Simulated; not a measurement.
# HfNi2Sn, PBE: a self-consistent calculation at fixed positions

Program: an electronic-structure code (development build), plane waves with its own PAW datasets. The cell is strained, with displaced atoms. It was generated, and needn't be a real material.

## Input

Lengths are in Å, energies in eV and positions fractional. Keys for the starting density, mixing and convergence are left out.

```yaml
crystal:
  lattice:
    - [0.070107, 3.1705, 3.1406]
    - [3.091215, 0.044714, 3.165993]
    - [3.077345, 3.182024, 0.058583]
  atoms:
    - { symbol: Hf, position: [0.518494, 0.504942, 0.509777] }
    - { symbol: Ni, position: [0.3042, 0.203482, 0.248744] }
    - { symbol: Ni, position: [0.753984, 0.719147, 0.73998] }
    - { symbol: Sn, position: [0.055335, 0.012508, 0.933367] }
kpoints:
  mp_grid: { grid: [5, 5, 5], shift: [0.0, 0.0, 0.0] }
magnetization:
  spin_polarized: false
scf:
  occupations: { method: fermi_dirac }
  lower_state_search: "off"
hamiltonian:
  pseudopotentials: { kind: paw }
  xc: pbe
basis:
  ecutwfc: 420
```

## Result

- Free energy: -33426.3407 eV per cell, -8356.5852 eV per atom (its zero depends on the PAW datasets)
- Energy extrapolated to zero smearing: -33426.3172 eV per cell
- Valence electrons: 76
- k-points at the start of the run: 63
- Spin: not polarised

Electrons near each atom are the smooth valence density's integral over a sphere (radii in Å: Hf 1.40, Ni 1.38, Sn 1.40). The spheres may overlap, only waves up to 11 Å⁻¹ are summed, and the values aren't ionic charges.

| Atom | Electrons |
|---|---|
| Hf 1 | 24.17 |
| Ni 2 | 17.95 |
| Ni 3 | 17.95 |
| Sn 4 | 12.61 |

Long-wave Fourier components of the smooth valence density, as the integral over the cell of the density times exp(-iG·r), in electrons:

| h k l | d, Å | Re | Im |
|---|---|---|---|
| 1 1 1 | 3.656 | -5.55 | 4.38 |
| 0 1 0 | 3.587 | -8.54 | 0.23 |
| 0 0 1 | 3.565 | -11.5 | 4.97 |
| 1 0 0 | 3.546 | -14.9 | -0.12 |
| 1 0 1 | 3.153 | -1.03 | 1.47 |
| 1 1 0 | 3.123 | -2.29 | -7.83 |
| 0 1 1 | 3.048 | -1.19 | -6.48 |
| 2 1 1 | 2.230 | 40.3 | -8.31 |
| 1 1 2 | 2.212 | 40.6 | 1.70 |
| 1 2 1 | 2.211 | 40.3 | 3.83 |
| 0 1 -1 | 2.208 | 40.7 | 2.27 |
| 1 -1 0 | 2.172 | 38.7 | -11.7 |
| 1 0 -1 | 2.152 | 38.7 | -9.44 |
| 2 1 2 | 1.914 | -12.1 | 4.96 |

This state isn't known to be the ground state. Spin polarisation was switched off, and a magnetic state may lie much lower.
